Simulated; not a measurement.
# CdIn2Br4, PBE: a self-consistent calculation at fixed positions

Program: an electronic-structure code (development build), plane waves with its own PAW datasets. The cell is a known structure type with other elements put in, then strained and with its atoms displaced. It was generated, and needn't be a real material.

## Input

Lengths are in Å, energies in eV and positions fractional. Keys for the starting density, mixing and convergence are left out.

```yaml
crystal:
  lattice:
    - [-0.01262, 6.138545, -0.002839]
    - [6.085795, -0.01262, -0.006966]
    - [3.043548, 3.0658, -6.256165]
  atoms:
    - { symbol: Cd, position: [0.029236, 0.00326, 0.996738] }
    - { symbol: In, position: [0.500967, 0.50178, 0.006082] }
    - { symbol: In, position: [0.748281, 0.254958, 0.489213] }
    - { symbol: Br, position: [0.389406, 0.411746, 0.722112] }
    - { symbol: Br, position: [0.60858, 0.089321, 0.260369] }
    - { symbol: Br, position: [0.894863, 0.872062, 0.745872] }
    - { symbol: Br, position: [0.13447, 0.631161, 0.252143] }
kpoints:
  mp_grid: { grid: [3, 4, 3], shift: [0.5, 0.5, 0.5] }
magnetization:
  spin_polarized: false
scf:
  occupations: { method: fermi_dirac }
  lower_state_search: "off"
hamiltonian:
  pseudopotentials: { kind: paw }
  xc: pbe
basis:
  ecutwfc: 420
```

## Result

- Free energy: -30584.9061 eV per cell, -4369.2723 eV per atom (its zero depends on the PAW datasets)
- Energy extrapolated to zero smearing: -30584.8751 eV per cell
- Valence electrons: 74
- k-points at the start of the run: 18
- Spin: not polarised

Electrons near each atom are the smooth valence density's integral over a sphere (radii in Å: Cd 1.40, In 1.40, Br 1.40). The spheres may overlap, only waves up to 11 Å⁻¹ are summed, and the values aren't ionic charges.

| Atom | Electrons |
|---|---|
| Cd 1 | 18.61 |
| In 2 | 11.50 |
| In 3 | 11.49 |
| Br 4 | 6.12 |
| Br 5 | 6.11 |
| Br 6 | 6.11 |
| Br 7 | 6.16 |

Long-wave Fourier components of the smooth valence density, as its integral over the cell times exp(-iG·r), in electrons:

| h k l | d, Å | Re | Im |
|---|---|---|---|
| 0 0 1 | 6.251 | 16.3 | -0.88 |
| 1 0 1 | 5.512 | 7.57 | -11.8 |
| 1 0 0 | 5.508 | 5.76 | 6.82 |
| 0 1 1 | 5.477 | 6.71 | 10.0 |
| 0 1 0 | 5.467 | 6.42 | -8.75 |
| 1 -1 0 | 4.331 | 15.8 | -2.34 |
| 1 1 1 | 4.313 | 15.6 | -2.20 |
| 1 -1 -1 | 3.562 | 30.8 | -17.5 |
| 1 -1 1 | 3.558 | 32.0 | 13.3 |
| 1 1 2 | 3.554 | 31.9 | -17.1 |
| 1 1 0 | 3.546 | 32.5 | 11.2 |
| 1 0 2 | 3.449 | 3.96 | 7.85 |
| 1 0 -1 | 3.446 | 6.19 | -11.9 |
| 0 1 2 | 3.442 | 6.45 | -7.61 |

This state isn't known to be the ground state.
